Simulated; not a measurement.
# Ge4Ru4Yb2, PBE: a self-consistent calculation at fixed positions

Program: an electronic-structure code (development build), plane waves with its own PAW datasets. The cell is a crystal's, with a point defect. It was generated, and needn't be a real material.

## Input

Lengths are in Å, energies in eV and positions fractional. Keys for the starting density, mixing and convergence are left out.

```yaml
crystal:
  lattice:
    - [-2.065554, 6.541337, 4.902417]
    - [4.010726, -0.126131, 0.111075]
    - [1.813291, 2.095978, -4.901927]
  atoms:
    - { symbol: Ge, position: [0.177515, 0.375283, 0.406992] }
    - { symbol: Ru, position: [0.703294, 0.391029, 0.920485] }
    - { symbol: Ge, position: [0.330095, 0.664505, 0.036804] }
    - { symbol: Ge, position: [0.804176, 0.629244, 0.484176] }
    - { symbol: Ge, position: [0.407539, 0.230877, 0.876196] }
    - { symbol: Ru, position: [0.904851, 0.242576, 0.354001] }
    - { symbol: Ru, position: [0.138577, 0.700091, 0.622273] }
    - { symbol: Ru, position: [0.653682, 0.812711, 0.083942] }
    - { symbol: Yb, position: [0.02609, 0.996713, 0.012549] }
    - { symbol: Yb, position: [0.515819, 0.971128, 0.508173] }
kpoints:
  mp_grid: { grid: [3, 5, 4], shift: [0.5, 0.5, 0.0] }
magnetization:
  spin_polarized: false
scf:
  occupations: { method: fermi_dirac }
  lower_state_search: "off"
hamiltonian:
  pseudopotentials: { kind: paw }
  xc: pbe
basis:
  ecutwfc: 420
```

## Result

- Free energy: -68283.7006 eV per cell, -6828.3701 eV per atom (its zero depends on the PAW datasets)
- Energy extrapolated to zero smearing: -68283.5080 eV per cell
- Valence electrons: 168
- k-points at the start of the run: 31
- Spin: not polarised

Electrons near each atom are the smooth valence density's integral over a sphere (radii in Å: Ge 1.40, Ru 1.40, Yb 1.40). The spheres may overlap, only waves up to 11 Å⁻¹ are summed, and the values aren't ionic charges.

| Atom | Electrons |
|---|---|
| Ge 1 | 13.87 |
| Ru 2 | 15.73 |
| Ge 3 | 13.51 |
| Ge 4 | 13.64 |
| Ge 5 | 13.42 |
| Ru 6 | 15.69 |
| Ru 7 | 15.51 |
| Ru 8 | 15.83 |
| Yb 9 | 22.09 |
| Yb 10 | 22.08 |

Long-wave Fourier components of the smooth valence density, as its integral over the cell times exp(-iG·r), in electrons:

| h k l | d, Å | Re | Im |
|---|---|---|---|
| 1 0 0 | 7.915 | 1.81 | 3.84 |
| 0 0 1 | 5.236 | 3.67 | -4.36 |
| 1 0 -1 | 4.952 | -12.6 | 13.1 |
| 2 0 0 | 3.958 | 7.72 | -10.4 |
| 1 0 1 | 3.950 | 5.75 | -11.5 |
| 0 1 0 | 3.781 | 9.67 | 5.32 |
| 1 -1 0 | 3.686 | -6.66 | 6.50 |
| 1 -1 -1 | 3.643 | 5.01 | -1.03 |
| 2 0 -1 | 3.604 | -6.79 | -0.18 |
| 0 1 1 | 3.464 | 6.01 | -3.60 |
| 1 1 0 | 3.191 | -5.14 | -4.02 |
| 2 -1 -1 | 3.173 | 0.37 | -1.00 |
| 2 -1 0 | 3.026 | 33.8 | 3.36 |
| 1 1 1 | 2.848 | 30.6 | 2.91 |

This state isn't known to be the ground state.
